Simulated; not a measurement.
# GeRbI3Cu2Fe2S4, BLYP: a self-consistent calculation at fixed positions

Program: an electronic-structure code (development build), plane waves with its own PAW datasets. The cell is a stack of two films. It was generated, and needn't be a real material.

## Input

Lengths are in Å, energies in eV and positions fractional. Keys for the starting density, mixing and convergence are left out.

```yaml
crystal:
  lattice:
    - [5.658497, 0.215303, -0.037587]
    - [0.215303, 5.702643, -0.139027]
    - [-0.079643, -0.294586, 11.758046]
  atoms:
    - { symbol: Ge, position: [0.387228, 0.297491, 0.143209] }
    - { symbol: Rb, position: [0.853707, 0.794378, 0.412569] }
    - { symbol: I, position: [0.362771, 0.832698, 0.138937] }
    - { symbol: I, position: [0.349173, 0.327693, 0.410159] }
    - { symbol: I, position: [0.894295, 0.35123, 0.143919] }
    - { symbol: Cu, position: [0.892325, 0.699252, 0.930954] }
    - { symbol: Cu, position: [0.379816, 0.707751, 0.72839] }
    - { symbol: Fe, position: [0.394108, 0.22849, 0.945142] }
    - { symbol: Fe, position: [0.881185, 0.227923, 0.734918] }
    - { symbol: S, position: [0.140153, 0.977174, 0.832171] }
    - { symbol: S, position: [0.137924, 0.494832, 0.646378] }
    - { symbol: S, position: [0.617377, 0.451987, 0.837852] }
    - { symbol: S, position: [0.659287, 0.98387, 0.645978] }
kpoints:
  mp_grid: { grid: [3, 3, 2], shift: [0.0, 0.0, 0.5] }
magnetization:
  spin_polarized: false
scf:
  occupations: { method: fermi_dirac }
  lower_state_search: "off"
hamiltonian:
  pseudopotentials: { kind: paw }
  xc: blyp
basis:
  ecutwfc: 420
```

## Result

- Free energy: -56049.1600 eV per cell, -4311.4738 eV per atom (its zero depends on the PAW datasets)
- Energy extrapolated to zero smearing: -56048.8937 eV per cell
- Valence electrons: 168
- k-points at the start of the run: 9
- Spin: not polarised

Electrons near each atom are the smooth valence density's integral over a sphere (radii in Å: Ge 1.40, Rb 1.40, I 1.40, Cu 1.40, Fe 1.40, S 1.32). The spheres may overlap, only waves up to 11 Å⁻¹ are summed, and the values aren't ionic charges.

| Atom | Electrons |
|---|---|
| Ge 1 | 12.83 |
| Rb 2 | 7.44 |
| I 3 | 15.14 |
| I 4 | 15.06 |
| I 5 | 15.11 |
| Cu 6 | 18.09 |
| Cu 7 | 18.74 |
| Fe 8 | 15.40 |
| Fe 9 | 15.72 |
| S 10 | 5.32 |
| S 11 | 5.27 |
| S 12 | 5.41 |
| S 13 | 5.23 |

Long-wave Fourier components of the smooth valence density, as its integral over the cell times exp(-iG·r), in electrons:

| h k l | d, Å | Re | Im |
|---|---|---|---|
| 0 0 1 | 11.747 | 34.4 | 16.8 |
| 0 0 2 | 5.873 | -15.1 | -6.99 |
| 0 1 0 | 5.685 | -15.9 | -12.5 |
| 1 0 0 | 5.646 | -11.4 | -16.5 |
| 0 1 -1 | 5.218 | 14.6 | -3.70 |
| 1 0 -1 | 5.110 | 10.7 | -6.82 |
| 1 0 1 | 5.068 | -9.40 | 8.28 |
| 0 1 1 | 5.022 | -17.7 | 1.60 |
| 0 1 -2 | 4.188 | 4.79 | 0.02 |
| 1 1 0 | 4.166 | -6.69 | 4.65 |
| 1 0 -2 | 4.092 | 8.42 | -4.89 |
| 1 0 2 | 4.049 | -5.49 | 8.40 |
| 0 1 2 | 3.989 | -5.37 | -3.36 |
| 1 1 -1 | 3.981 | -16.1 | -30.1 |

This state isn't known to be the ground state.
